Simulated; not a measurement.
# Bi4MnS7, LDA with spin-orbit coupling: a self-consistent calculation at fixed positions

Program: an electronic-structure code (development build), plane waves with its own PAW datasets. The cell is strained, with displaced atoms. It was generated, and needn't be a real material.

## Input

Lengths are in Å, energies in eV and positions fractional. Keys for the starting density, mixing and convergence are left out.

```yaml
crystal:
  lattice:
    - [0.007339, 3.914584, 0.004885]
    - [6.42354, -1.945354, -0.013825]
    - [3.018988, -0.008508, -11.208866]
  atoms:
    - { symbol: Bi, position: [0.141778, 0.242738, 0.090707] }
    - { symbol: Bi, position: [0.860866, 0.722836, 0.929193] }
    - { symbol: Bi, position: [0.270168, 0.634364, 0.314961] }
    - { symbol: Bi, position: [0.555626, 0.341067, 0.665652] }
    - { symbol: Mn, position: [0.921694, 0.020846, 0.531515] }
    - { symbol: S, position: [0.987908, 0.884143, 0.318353] }
    - { symbol: S, position: [0.036597, 0.048423, 0.696204] }
    - { symbol: S, position: [0.266787, 0.448284, 0.867544] }
    - { symbol: S, position: [0.721858, 0.512478, 0.147461] }
    - { symbol: S, position: [0.378024, 0.766081, 0.549052] }
    - { symbol: S, position: [0.653311, 0.296757, 0.444728] }
    - { symbol: S, position: [0.484595, 0.042719, 0.02372] }
kpoints:
  mp_grid: { grid: [5, 3, 2], shift: [0.5, 0.5, 0.5] }
magnetization:
  noncollinear: true
  spin_orbit: true
scf:
  occupations: { method: methfessel_paxton, width: 0.0302 }
hamiltonian:
  pseudopotentials: { kind: paw_fr }
  xc: lda
basis:
  ecutwfc: 420
```

## Result

- Free energy: -58430.3851 eV per cell, -4869.1988 eV per atom (its zero depends on the PAW datasets)
- Energy extrapolated to zero smearing: -58430.3851 eV per cell
- Valence electrons: 117
- k-points at the start of the run: 15
- Spin: spinor wavefunctions, with every site's spin moment under 0.01 μB

Electrons near each atom are the smooth valence density's integral over a sphere (radii in Å: Bi 1.40, Mn 1.40, S 1.32). The spheres may overlap, only waves up to 11 Å⁻¹ are summed, and the values aren't ionic charges.

| Atom | Electrons |
|---|---|
| Bi 1 | 12.92 |
| Bi 2 | 12.76 |
| Bi 3 | 12.90 |
| Bi 4 | 12.88 |
| Mn 5 | 14.77 |
| S 6 | 5.38 |
| S 7 | 5.63 |
| S 8 | 5.21 |
| S 9 | 5.31 |
| S 10 | 5.14 |
| S 11 | 5.20 |
| S 12 | 5.31 |

Long-wave Fourier components of the smooth valence density, as its integral over the cell times exp(-iG·r), in electrons:

| h k l | d, Å | Re | Im |
|---|---|---|---|
| 0 0 1 | 11.204 | -4.47 | -0.68 |
| 0 1 0 | 6.203 | -0.54 | -3.58 |
| 0 1 1 | 6.152 | -2.95 | 5.30 |
| 0 0 2 | 5.602 | 14.2 | -8.82 |
| 0 1 -1 | 4.909 | -18.6 | -3.62 |
| 0 1 2 | 4.834 | -11.8 | -11.4 |
| 1 0 0 | 3.738 | 10.0 | -1.22 |
| 0 0 3 | 3.735 | 9.40 | 8.05 |
| 1 -1 0 | 3.729 | 19.6 | -0.78 |
| 0 1 -2 | 3.703 | 42.1 | 6.38 |
| 0 1 3 | 3.649 | -32.5 | 4.37 |
| 1 0 1 | 3.630 | -8.59 | -8.18 |
| 1 -1 -1 | 3.627 | -5.71 | -15.7 |
| 1 0 -1 | 3.467 | 14.2 | 0.55 |

A later search on this cell and these settings reached a state 56 meV per atom lower, so the state above isn't the ground state.
